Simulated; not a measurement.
# NiSr2O3, a composed functional: a self-consistent calculation at fixed positions

Program: an electronic-structure code (development build), plane waves with its own PAW datasets. The cell is a known structure type with other elements put in, then strained and with its atoms displaced. It was generated, and needn't be a real material.

## Input

Lengths are in Å, energies in eV and positions fractional. Keys for the starting density, mixing and convergence are left out.

```yaml
crystal:
  lattice:
    - [-0.056072, 3.86456, 0.066487]
    - [3.338243, -0.049764, -0.044564]
    - [1.722046, 1.800198, -6.311547]
  atoms:
    - { symbol: Ni, position: [0.499438, 0.999762, 0.999015] }
    - { symbol: Sr, position: [0.141194, 0.63388, 0.703084] }
    - { symbol: Sr, position: [0.853982, 0.349938, 0.299496] }
    - { symbol: O, position: [0.332084, 0.84716, 0.330331] }
    - { symbol: O, position: [0.647505, 0.147154, 0.679109] }
    - { symbol: O, position: [0.99307, 0.98061, 0.016329] }
kpoints:
  mp_grid: { grid: [5, 6, 3], shift: [0.0, 0.5, 0.0] }
magnetization:
  spin_polarized: false
scf:
  occupations: { method: fermi_dirac }
  lower_state_search: "off"
hamiltonian:
  pseudopotentials: { kind: paw }
  xc: { exchange: r2scan, correlation: pbe }
basis:
  ecutwfc: 500
```

## Result

- Free energy: -14666.0732 eV per cell, -2444.3455 eV per atom (its zero depends on the PAW datasets)
- Energy extrapolated to zero smearing: -14666.0572 eV per cell
- Valence electrons: 56
- k-points at the start of the run: 45
- Spin: not polarised

Electrons near each atom are the smooth valence density's integral over a sphere (radii in Å: Ni 1.38, Sr 1.40, O 0.95). The spheres may overlap, only waves up to 11 Å⁻¹ are summed, and the values aren't ionic charges.

| Atom | Electrons |
|---|---|
| Ni 1 | 17.83 |
| Sr 2 | 8.21 |
| Sr 3 | 8.24 |
| O 4 | 5.70 |
| O 5 | 5.70 |
| O 6 | 5.76 |

Long-wave Fourier components of the smooth valence density, as its integral over the cell times exp(-iG·r), in electrons:

| h k l | d, Å | Re | Im |
|---|---|---|---|
| 0 0 1 | 6.318 | 12.3 | -0.31 |
| 1 0 0 | 3.728 | -8.01 | -0.07 |
| 1 0 1 | 3.659 | -8.10 | -0.58 |
| 0 1 1 | 3.246 | 17.3 | -0.10 |
| 0 1 0 | 3.206 | 17.8 | 0.37 |
| 0 0 2 | 3.159 | 4.69 | -0.29 |
| 1 0 -1 | 2.895 | -8.37 | 1.34 |
| 1 0 2 | 2.800 | -8.28 | -0.87 |
| 0 1 2 | 2.648 | 16.1 | 0.44 |
| 0 1 -1 | 2.584 | 15.5 | 0.88 |
| 1 -1 0 | 2.561 | -24.0 | -0.45 |
| 1 1 1 | 2.490 | -23.3 | -0.71 |
| 1 -1 -1 | 2.409 | -2.22 | 0.38 |
| 1 -1 1 | 2.340 | -3.14 | -0.80 |

This state isn't known to be the ground state.
